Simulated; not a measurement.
# F6CsBrC, r2SCAN: a self-consistent calculation at fixed positions

Program: an electronic-structure code (development build), plane waves with its own PAW datasets. The cell is a crystal's, with a point defect. It was generated, and needn't be a real material.

## Input

Lengths are in Å, energies in eV and positions fractional. Keys for the starting density, mixing and convergence are left out.

```yaml
crystal:
  lattice:
    - [5.192671, -0.011492, -0.023604]
    - [-0.599332, 5.162702, -0.011503]
    - [-0.609716, -0.671744, 5.220759]
  atoms:
    - { symbol: F, position: [0.06122, 0.786065, 0.709392] }
    - { symbol: F, position: [0.696615, 0.095654, 0.82427] }
    - { symbol: F, position: [0.821603, 0.694594, 0.101042] }
    - { symbol: F, position: [0.936105, 0.196163, 0.284212] }
    - { symbol: F, position: [0.291889, 0.92169, 0.214593] }
    - { symbol: F, position: [0.178785, 0.311823, 0.927658] }
    - { symbol: Cs, position: [0.491612, 0.514384, 0.488077] }
    - { symbol: Br, position: [0.999863, 0.989804, 0.995339] }
    - { symbol: C, position: [0.343184, 0.983973, 0.835232] }
kpoints:
  mp_grid: { grid: [4, 4, 4], shift: [0.5, 0.5, 0.0] }
magnetization:
  spin_polarized: false
scf:
  occupations: { method: gaussian, width: 0.04 }
  lower_state_search: "off"
hamiltonian:
  pseudopotentials: { kind: paw }
  xc: r2scan
basis:
  ecutwfc: 500
```

## Result

- Free energy: -13574.2521 eV per cell, -1508.2502 eV per atom (its zero depends on the PAW datasets)
- Energy extrapolated to zero smearing: -13574.2521 eV per cell
- Valence electrons: 62
- k-points at the start of the run: 32
- Spin: not polarised

Electrons near each atom are the smooth valence density's integral over a sphere (radii in Å: F 0.96, Cs 1.40, Br 1.40, C 1.06). The spheres may overlap, only waves up to 11 Å⁻¹ are summed, and the values aren't ionic charges.

| Atom | Electrons |
|---|---|
| F 1 | 6.78 |
| F 2 | 6.74 |
| F 3 | 6.72 |
| F 4 | 6.72 |
| F 5 | 6.73 |
| F 6 | 6.71 |
| Cs 7 | 6.70 |
| Br 8 | 7.61 |
| C 9 | 3.28 |

Long-wave Fourier components of the smooth valence density, as its integral over the cell times exp(-iG·r), in electrons:

| h k l | d, Å | Re | Im |
|---|---|---|---|
| 0 0 1 | 5.216 | 12.7 | 0.68 |
| 0 1 0 | 5.117 | 11.8 | 0.80 |
| 1 0 0 | 5.110 | 10.7 | -2.94 |
| 1 0 -1 | 3.924 | 6.89 | 1.52 |
| 0 1 -1 | 3.918 | 8.10 | -3.22 |
| 1 -1 0 | 3.883 | 4.21 | -2.20 |
| 0 1 1 | 3.435 | 7.22 | -0.27 |
| 1 0 1 | 3.427 | 7.86 | -1.53 |
| 1 1 0 | 3.397 | 4.02 | -1.55 |
| 1 -1 -1 | 3.119 | 1.62 | 2.51 |
| 1 -1 1 | 3.110 | 3.77 | -3.08 |
| 1 1 -1 | 3.108 | 5.00 | 1.07 |
| 1 1 1 | 2.642 | -24.9 | -0.20 |
| 0 0 2 | 2.608 | -8.72 | 2.67 |

This state isn't known to be the ground state.
